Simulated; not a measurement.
# Cu2Sc2O4, r2SCAN: a self-consistent calculation at fixed positions

Program: an electronic-structure code (development build), plane waves with its own PAW datasets. The cell matches entry 4000157 of the Crystallography Open Database, at 1.025 times its volume per atom.

## Input

Lengths are in Å, energies in eV and positions fractional. Keys for the starting density, mixing and convergence are left out.

```yaml
crystal:
  lattice:
    - [3.24280931, 0.0, 0.0]
    - [-1.62140466, 2.80835776, 0.0]
    - [0.0, 0.0, 11.503035]
  atoms:
    - { symbol: Cu, position: [0.3333, 0.6667, 0.25] }
    - { symbol: Cu, position: [0.6666, 0.3333, 0.75] }
    - { symbol: Sc, position: [0.0, 0.0, 0.0] }
    - { symbol: Sc, position: [0.0, 0.0, 0.5] }
    - { symbol: O, position: [0.3333, 0.6667, 0.08941] }
    - { symbol: O, position: [0.6666, 0.3333, 0.58941] }
    - { symbol: O, position: [0.3333, 0.6667, 0.41059] }
    - { symbol: O, position: [0.6667, 0.3334, 0.91059] }
kpoints:
  mp_grid: { grid: [6, 6, 2], shift: [0.0, 0.0, 0.0] }
magnetization:
  spin_polarized: true
scf:
  occupations: { method: fermi_dirac }
hamiltonian:
  pseudopotentials: { kind: paw }
  xc: r2scan
basis:
  ecutwfc: 500
```

## Result

- Free energy: -19828.3146 eV per cell, -2478.5393 eV per atom (its zero depends on the PAW datasets)
- Energy extrapolated to zero smearing: -19828.3146 eV per cell
- Valence electrons: 84
- k-points at the start of the run: 40
- Spin: collinear, with every site's spin moment under 0.01 μB

Electrons near each atom are the smooth valence density's integral over a sphere (radii in Å: Cu 1.40, Sc 1.40, O 0.95). The spheres may overlap, only waves up to 11 Å⁻¹ are summed, and the values aren't ionic charges.

| Atom | Electrons |
|---|---|
| Cu 1 | 18.91 |
| Cu 2 | 18.91 |
| Sc 3 | 9.84 |
| Sc 4 | 9.84 |
| O 5 | 5.79 |
| O 6 | 5.79 |
| O 7 | 5.79 |
| O 8 | 5.79 |

Long-wave Fourier components of the smooth valence density, as its integral over the cell times exp(-iG·r), in electrons:

| h k l | d, Å | Re | Im |
|---|---|---|---|
| 0 0 2 | 5.752 | -7.11 | 0.00 |
| 0 0 4 | 2.876 | 29.8 | 0.00 |
| 0 1 0 | 2.808 | -11.0 | 0.00 |
| 1 -1 0 | 2.808 | -11.0 | -0.01 |
| 1 0 0 | 2.808 | -11.0 | -0.01 |
| 0 1 1 | 2.728 | 31.9 | 0.00 |
| 0 1 -1 | 2.728 | -31.9 | 0.00 |
| 1 -1 1 | 2.728 | 31.9 | 0.01 |
| 1 -1 -1 | 2.728 | -31.9 | -0.01 |
| 1 0 1 | 2.728 | -31.9 | -0.01 |
| 1 0 -1 | 2.728 | 31.9 | 0.01 |
| 0 1 2 | 2.524 | 20.6 | 0.00 |
| 0 1 -2 | 2.524 | 20.6 | 0.00 |
| 1 -1 2 | 2.524 | 20.6 | 0.00 |

This state isn't known to be the ground state.
